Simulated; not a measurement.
# P4Cr2, HSE06: a self-consistent calculation at fixed positions

Program: an electronic-structure code (development build), plane waves with its own PAW datasets. The cell is strained, with displaced atoms. It was generated, and needn't be a real material.

## Input

Lengths are in Å, energies in eV and positions fractional. Keys for the starting density, mixing and convergence are left out.

```yaml
crystal:
  lattice:
    - [0.043649, 3.028581, 0.078716]
    - [4.012725, -1.455211, -0.053716]
    - [-0.560312, 1.345123, -6.155699]
  atoms:
    - { symbol: P, position: [0.622126, 0.812427, 0.606853] }
    - { symbol: P, position: [0.410894, 0.193082, 0.396058] }
    - { symbol: P, position: [0.130245, 0.257619, 0.974226] }
    - { symbol: P, position: [0.826201, 0.722389, 0.022125] }
    - { symbol: Cr, position: [0.836517, 0.381189, 0.699448], spin: 3.0 }
    - { symbol: Cr, position: [0.142532, 0.608477, 0.310329], spin: 3.0 }
kpoints:
  mp_grid: { grid: [6, 5, 3], shift: [0, 0, 0] }
magnetization:
  spin_polarized: true
scf:
  occupations: { method: fermi_dirac }
hamiltonian:
  pseudopotentials: { kind: paw }
  xc: hse06
basis:
  ecutwfc: 420
```

## Result

- Free energy: -9778.3554 eV per cell, -1629.7259 eV per atom (its zero depends on the PAW datasets)
- Energy extrapolated to zero smearing: -9778.3387 eV per cell
- Valence electrons: 48
- k-points at the start of the run: 46
- Spin: collinear
- Total spin moment of the cell: about 1.7 μB

Electrons near each atom are the smooth valence density's integral over a sphere (radii in Å: P 1.39, Cr 1.40). The spheres may overlap, only waves up to 11 Å⁻¹ are summed, and the values aren't ionic charges. The spin moments are the program's own, from other spheres that don't overlap.

| Atom | Electrons | Spin moment, μB |
|---|---|---|
| P 1 | 4.94 | -0.12 |
| P 2 | 4.95 | -0.15 |
| P 3 | 5.05 | -0.07 |
| P 4 | 5.05 | -0.07 |
| Cr 5 | 14.24 | 0.54 |
| Cr 6 | 14.13 | 1.61 |

Long-wave Fourier components of the smooth valence density, as the integral over the cell of the density times exp(-iG·r), in electrons:

| h k l | d, Å | Re | Im |
|---|---|---|---|
| 0 0 1 | 6.191 | -7.06 | 0.40 |
| 0 1 0 | 4.017 | -15.3 | -0.60 |
| 0 1 -1 | 3.516 | -7.30 | -0.54 |
| 0 1 1 | 3.241 | 14.0 | 0.16 |
| 0 0 2 | 3.095 | -10.4 | 1.01 |
| 1 0 0 | 2.831 | 9.72 | 1.21 |
| 1 -1 0 | 2.749 | -14.2 | -0.51 |
| 1 0 1 | 2.733 | -14.4 | -0.40 |
| 1 -1 1 | 2.729 | 9.39 | 0.38 |
| 0 1 -2 | 2.565 | 13.8 | 1.57 |
| 1 0 -1 | 2.441 | 12.1 | 0.80 |
| 0 1 2 | 2.353 | 4.50 | -0.13 |
| 1 -1 -1 | 2.341 | 3.49 | 0.17 |
| 1 -1 2 | 2.304 | 11.2 | -0.34 |

This state isn't known to be the ground state.
